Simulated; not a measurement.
# O, r2SCAN: a self-consistent calculation at fixed positions

Program: an electronic-structure code (development build), plane waves with its own PAW datasets. The system is an isolated atom, molecule or cluster in a periodic box.

## Input

Lengths are in Å, energies in eV and positions fractional. Keys for the starting density, mixing and convergence are left out.

```yaml
crystal:
  lattice:
    - [10.967221, 0.0, 0.0]
    - [0.0, 9.419227, 0.0]
    - [0.0, 0.0, 9.468783]
  atoms:
    - { symbol: O, position: [0.104806, 0.4414, 0.609949] }
kpoints:
  mp_grid: { grid: [1, 1, 1], shift: [0.0, 0.0, 0.0] }
magnetization:
  spin_polarized: false
scf:
  occupations: { method: methfessel_paxton, width: 0.0213 }
  lower_state_search: "off"
hamiltonian:
  pseudopotentials: { kind: paw }
  xc: r2scan
basis:
  ecutwfc: 500
```

## Result

- Free energy: -560.2782 eV per cell, -560.2782 eV per atom (its zero depends on the PAW datasets)
- Energy extrapolated to zero smearing: -560.2742 eV per cell
- Valence electrons: 6
- k-points at the start of the run: 1
- Spin: not polarised

Electrons near each atom are the smooth valence density's integral over a sphere (radii in Å: O 0.95). The spheres may overlap, only waves up to 11 Å⁻¹ are summed, and the values aren't ionic charges.

| Atom | Electrons |
|---|---|
| O 1 | 5.02 |

Long-wave Fourier components of the smooth valence density, as its integral over the cell times exp(-iG·r), in electrons:

| h k l | d, Å | Re | Im |
|---|---|---|---|
| 1 0 0 | 10.967 | 4.61 | -3.57 |
| 0 0 1 | 9.469 | -4.45 | 3.68 |
| 0 1 0 | 9.419 | -5.38 | -2.08 |
| 1 0 1 | 7.167 | -1.23 | 5.47 |
| 1 0 -1 | 7.167 | -5.60 | -0.18 |
| 1 1 0 | 7.146 | -5.37 | 1.60 |
| 1 -1 0 | 7.146 | -2.90 | 4.80 |
| 0 1 1 | 6.678 | 5.26 | -1.76 |
| 0 1 -1 | 6.678 | 2.72 | 4.84 |
| 1 1 1 | 5.704 | 3.00 | -4.48 |
| 1 1 -1 | 5.704 | 4.97 | 2.10 |
| 1 -1 1 | 5.704 | -0.79 | -5.34 |
| 1 -1 -1 | 5.704 | 5.10 | -1.78 |
| 2 0 0 | 5.484 | 1.34 | -5.18 |

This state isn't known to be the ground state.
